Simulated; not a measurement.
# Zr2Si2O8F, PBE: a self-consistent calculation at fixed positions

Program: an electronic-structure code (development build), plane waves with its own PAW datasets. The cell is a crystal's, with a point defect. It was generated, and needn't be a real material.

## Input

Lengths are in Å, energies in eV and positions fractional. Keys for the starting density, mixing and convergence are left out.

```yaml
crystal:
  lattice:
    - [-3.408527, 3.415187, 3.080535]
    - [3.455674, -3.415992, 3.133498]
    - [3.380781, 3.388246, -3.081424]
  atoms:
    - { symbol: Zr, position: [0.877361, 0.106737, 0.757963] }
    - { symbol: Zr, position: [0.144888, 0.876658, 0.252654] }
    - { symbol: Si, position: [0.378758, 0.637948, 0.74365] }
    - { symbol: Si, position: [0.623005, 0.380949, 0.256232] }
    - { symbol: O, position: [0.295721, 0.268199, 0.098023] }
    - { symbol: O, position: [0.204428, 0.620675, 0.944255] }
    - { symbol: O, position: [0.616758, 0.211658, 0.456165] }
    - { symbol: O, position: [0.240209, 0.3079, 0.632483] }
    - { symbol: O, position: [0.755462, 0.844473, 0.962162] }
    - { symbol: O, position: [0.841811, 0.720489, 0.455668] }
    - { symbol: O, position: [0.348775, 0.791016, 0.58793] }
    - { symbol: O, position: [0.771383, 0.336363, 0.044829] }
    - { symbol: F, position: [0.316695, 0.519349, 0.333549] }
kpoints:
  mp_grid: { grid: [4, 4, 4], shift: [0.5, 0.5, 0.5] }
magnetization:
  spin_polarized: false
scf:
  occupations: { method: gaussian, width: 0.0205 }
  lower_state_search: "off"
hamiltonian:
  pseudopotentials: { kind: paw }
  xc: pbe
total_charge: 1
basis:
  ecutwfc: 420
```

## Result

- Free energy: -15003.7640 eV per cell, -1154.1357 eV per atom (its zero depends on the PAW datasets)
- Energy extrapolated to zero smearing: -15003.7640 eV per cell
- Valence electrons: 86
- k-points at the start of the run: 32
- Spin: not polarised

Electrons near each atom are the smooth valence density's integral over a sphere (radii in Å: Zr 1.40, Si 1.40, O 0.95, F 0.96). The spheres may overlap, only waves up to 11 Å⁻¹ are summed, and the values aren't ionic charges.

| Atom | Electrons |
|---|---|
| Zr 1 | 9.77 |
| Zr 2 | 9.69 |
| Si 3 | 7.79 |
| Si 4 | 7.21 |
| O 5 | 5.85 |
| O 6 | 5.76 |
| O 7 | 5.76 |
| O 8 | 5.85 |
| O 9 | 5.75 |
| O 10 | 5.83 |
| O 11 | 5.95 |
| O 12 | 5.75 |
| F 13 | 6.67 |

Long-wave Fourier components of the smooth valence density, as its integral over the cell times exp(-iG·r), in electrons:

| h k l | d, Å | Re | Im |
|---|---|---|---|
| 1 -1 0 | 4.842 | 1.45 | 5.81 |
| 0 0 1 | 4.803 | -1.72 | -2.88 |
| 0 1 0 | 4.633 | -1.26 | -0.01 |
| 0 1 -1 | 4.588 | -3.71 | -8.23 |
| 1 0 0 | 4.588 | 2.63 | -7.35 |
| 1 0 -1 | 4.564 | 12.7 | 1.01 |
| 1 -1 -1 | 3.418 | 17.4 | 3.89 |
| 1 -1 1 | 3.402 | -17.2 | 2.37 |
| 1 1 -1 | 3.107 | -3.37 | 1.69 |
| 1 -2 0 | 2.763 | 0.51 | -1.88 |
| 1 -2 1 | 2.749 | -0.43 | 5.75 |
| 0 1 1 | 2.748 | 1.52 | 2.34 |
| 1 0 1 | 2.735 | 0.04 | 5.73 |
| 2 -1 0 | 2.734 | 9.22 | -2.73 |

This state isn't known to be the ground state.
